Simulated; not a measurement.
# P2Ga2O8, a composed functional: a self-consistent calculation at fixed positions

Program: an electronic-structure code (development build), plane waves with its own PAW datasets. The cell is a known structure type with other elements put in, at an estimated volume. It was generated, and needn't be a real material.

## Input

Lengths are in Å, energies in eV and positions fractional. Keys for the starting density, mixing and convergence are left out.

```yaml
crystal:
  lattice:
    - [2.588456, 3.843101, 0.0]
    - [2.588456, -3.843101, 0.0]
    - [0.0, 0.0, -6.785161]
  atoms:
    - { symbol: P, position: [0.358, 0.642, 0.75] }
    - { symbol: P, position: [0.642, 0.358, 0.25] }
    - { symbol: Ga, position: [0.0, 0.0, 0.0] }
    - { symbol: Ga, position: [0.0, 0.0, 0.5] }
    - { symbol: O, position: [0.706, 0.766, 0.75] }
    - { symbol: O, position: [0.294, 0.234, 0.25] }
    - { symbol: O, position: [0.766, 0.706, 0.25] }
    - { symbol: O, position: [0.234, 0.294, 0.75] }
    - { symbol: O, position: [0.246, 0.754, 0.93] }
    - { symbol: O, position: [0.754, 0.246, 0.43] }
    - { symbol: O, position: [0.754, 0.246, 0.07] }
    - { symbol: O, position: [0.246, 0.754, 0.57] }
kpoints:
  mp_grid: { grid: [4, 4, 3], shift: [0.0, 0.0, 0.5] }
magnetization:
  spin_polarized: false
scf:
  occupations: { method: fermi_dirac }
  lower_state_search: "off"
hamiltonian:
  pseudopotentials: { kind: paw }
  xc: { exchange: { pbe: 0.71, rpw86: 0.29 }, correlation: pbe }
basis:
  ecutwfc: 420
```

## Result

- Free energy: -13658.2950 eV per cell, -1138.1913 eV per atom (its zero depends on the PAW datasets)
- Energy extrapolated to zero smearing: -13658.2950 eV per cell
- Valence electrons: 84
- k-points at the start of the run: 14
- Spin: not polarised

Electrons near each atom are the smooth valence density's integral over a sphere (radii in Å: P 1.39, Ga 1.40, O 0.95). The spheres may overlap, only waves up to 11 Å⁻¹ are summed, and the values aren't ionic charges.

| Atom | Electrons |
|---|---|
| P 1 | 10.73 |
| P 2 | 10.73 |
| Ga 3 | 12.06 |
| Ga 4 | 12.06 |
| O 5 | 5.94 |
| O 6 | 5.94 |
| O 7 | 5.94 |
| O 8 | 5.94 |
| O 9 | 5.97 |
| O 10 | 5.97 |
| O 11 | 5.97 |
| O 12 | 5.97 |

Long-wave Fourier components of the smooth valence density, as the integral over the cell of the density times exp(-iG·r), in electrons:

| h k l | d, Å | Re | Im |
|---|---|---|---|
| 0 1 0 | 4.294 | 16.0 | 0.00 |
| 1 0 0 | 4.294 | 16.0 | 0.00 |
| 1 -1 0 | 3.843 | 17.0 | 0.00 |
| 0 1 1 | 3.628 | -12.1 | 0.00 |
| 0 1 -1 | 3.628 | 12.1 | 0.00 |
| 1 0 1 | 3.628 | 12.1 | 0.00 |
| 1 0 -1 | 3.628 | -12.1 | 0.00 |
| 0 0 2 | 3.393 | 7.98 | 0.00 |
| 1 -1 1 | 3.344 | -10.2 | 0.00 |
| 1 -1 -1 | 3.344 | 10.2 | 0.00 |
| 0 1 2 | 2.662 | 19.9 | 0.00 |
| 0 1 -2 | 2.662 | 19.9 | 0.00 |
| 1 0 2 | 2.662 | 19.9 | 0.00 |
| 1 0 -2 | 2.662 | 19.9 | 0.00 |

This state isn't known to be the ground state.
